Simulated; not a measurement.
# Cs2N2O6, r2SCAN: a self-consistent calculation at fixed positions

Program: an electronic-structure code (development build), plane waves with its own PAW datasets. The cell matches entry 2106533 of the Crystallography Open Database, at 1.040 times its volume per atom.

## Input

Lengths are in Å, energies in eV and positions fractional. Keys for the starting density, mixing and convergence are left out.

```yaml
crystal:
  lattice:
    - [5.914727, 0.0, 0.0]
    - [0.0, 5.211485, 0.0]
    - [0.0, 0.0, 5.044288]
  atoms:
    - { symbol: Cs, position: [0.0, 0.5, 0.59] }
    - { symbol: Cs, position: [0.5, 0.0, 0.41] }
    - { symbol: "N", position: [0.0, 0.0, 0.0] }
    - { symbol: "N", position: [0.5, 0.5, 0.0] }
    - { symbol: O, position: [0.18, 0.0, 0.88] }
    - { symbol: O, position: [0.82, 0.0, 0.88] }
    - { symbol: O, position: [0.68, 0.5, 0.12] }
    - { symbol: O, position: [0.32, 0.5, 0.12] }
    - { symbol: O, position: [0.0, 0.0, 0.24] }
    - { symbol: O, position: [0.5, 0.5, 0.76] }
kpoints:
  mp_grid: { grid: [3, 4, 4], shift: [0.0, 0.0, 0.0] }
magnetization:
  spin_polarized: false
scf:
  occupations: { method: tetrahedron }
  lower_state_search: "off"
hamiltonian:
  pseudopotentials: { kind: paw }
  xc: r2scan
basis:
  ecutwfc: 500
```

## Result

- Free energy: -15547.6099 eV per cell, -1554.7610 eV per atom (its zero depends on the PAW datasets)
- Valence electrons: 64
- k-points at the start of the run: 18
- Spin: not polarised

Electrons near each atom are the smooth valence density's integral over a sphere (radii in Å: Cs 1.40, N 1.02, O 0.95). The spheres may overlap, only waves up to 11 Å⁻¹ are summed, and the values aren't ionic charges.

| Atom | Electrons |
|---|---|
| Cs 1 | 6.71 |
| Cs 2 | 6.71 |
| N 3 | 7.13 |
| N 4 | 7.13 |
| O 5 | 6.08 |
| O 6 | 6.08 |
| O 7 | 6.08 |
| O 8 | 6.08 |
| O 9 | 6.12 |
| O 10 | 6.12 |

Long-wave Fourier components of the smooth valence density, as its integral over the cell times exp(-iG·r), in electrons:

| h k l | d, Å | Re | Im |
|---|---|---|---|
| 0 0 1 | 5.044 | 14.6 | 0.00 |
| 1 1 0 | 3.910 | 16.7 | 0.00 |
| 1 -1 0 | 3.910 | 16.7 | 0.00 |
| 1 0 1 | 3.838 | 0.00 | 0.62 |
| 1 0 -1 | 3.838 | 0.00 | -0.62 |
| 0 1 1 | 3.624 | 0.00 | -0.80 |
| 0 1 -1 | 3.624 | 0.00 | 0.80 |
| 1 1 1 | 3.090 | 17.3 | 0.00 |
| 1 1 -1 | 3.090 | 17.3 | 0.00 |
| 1 -1 1 | 3.090 | 17.3 | 0.00 |
| 1 -1 -1 | 3.090 | 17.3 | 0.00 |
| 2 0 0 | 2.957 | 8.73 | 0.00 |
| 0 2 0 | 2.606 | 33.6 | 0.00 |
| 2 0 1 | 2.551 | -5.46 | 0.00 |

This state isn't known to be the ground state.
